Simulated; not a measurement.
# InAu2P, r2SCAN: a self-consistent calculation at fixed positions

Program: an electronic-structure code (development build), plane waves with its own PAW datasets. The cell is a known structure type with other elements put in, then strained and with its atoms displaced. It was generated, and needn't be a real material.

## Input

Lengths are in Å, energies in eV and positions fractional. Keys for the starting density, mixing and convergence are left out.

```yaml
crystal:
  lattice:
    - [0.001525, 3.412248, 3.412818]
    - [3.413553, -0.000156, 3.414499]
    - [3.412037, 3.412414, 0.001359]
  atoms:
    - { symbol: In, position: [0.490546, 0.50265, 0.491171] }
    - { symbol: Au, position: [0.24132, 0.246034, 0.255403] }
    - { symbol: Au, position: [0.748938, 0.756806, 0.733672] }
    - { symbol: P, position: [0.016961, 0.98804, 0.996437] }
kpoints:
  mp_grid: { grid: [5, 5, 5], shift: [0.0, 0.0, 0.0] }
magnetization:
  spin_polarized: false
scf:
  occupations: { method: fermi_dirac }
  lower_state_search: "off"
hamiltonian:
  pseudopotentials: { kind: paw }
  xc: r2scan
basis:
  ecutwfc: 500
```

## Result

- Free energy: -32696.8538 eV per cell, -8174.2135 eV per atom (its zero depends on the PAW datasets)
- Energy extrapolated to zero smearing: -32696.8264 eV per cell
- Valence electrons: 56
- k-points at the start of the run: 63
- Spin: not polarised

Electrons near each atom are the smooth valence density's integral over a sphere (radii in Å: In 1.40, Au 1.40, P 1.39). The spheres may overlap, only waves up to 11 Å⁻¹ are summed, and the values aren't ionic charges.

| Atom | Electrons |
|---|---|
| In 1 | 11.36 |
| Au 2 | 17.77 |
| Au 3 | 17.77 |
| P 4 | 4.08 |

Long-wave Fourier components of the smooth valence density, as its integral over the cell times exp(-iG·r), in electrons:

| h k l | d, Å | Re | Im |
|---|---|---|---|
| 0 1 0 | 3.942 | -5.50 | 0.34 |
| 1 1 1 | 3.941 | -6.11 | -0.90 |
| 0 0 1 | 3.939 | -8.37 | -0.51 |
| 1 0 0 | 3.939 | -5.77 | -0.81 |
| 1 1 0 | 3.413 | -15.4 | -0.27 |
| 1 0 1 | 3.412 | -15.4 | -0.91 |
| 0 1 1 | 3.412 | -15.4 | -0.12 |
| 1 2 1 | 2.414 | 25.5 | 1.42 |
| 0 1 -1 | 2.413 | 25.4 | -1.19 |
| 2 1 1 | 2.413 | 25.4 | 2.47 |
| 1 1 2 | 2.413 | 25.3 | 2.61 |
| 1 -1 0 | 2.413 | 25.5 | 1.05 |
| 1 0 -1 | 2.412 | 25.4 | -0.15 |
| 1 2 0 | 2.059 | -5.97 | -0.14 |

This state isn't known to be the ground state.
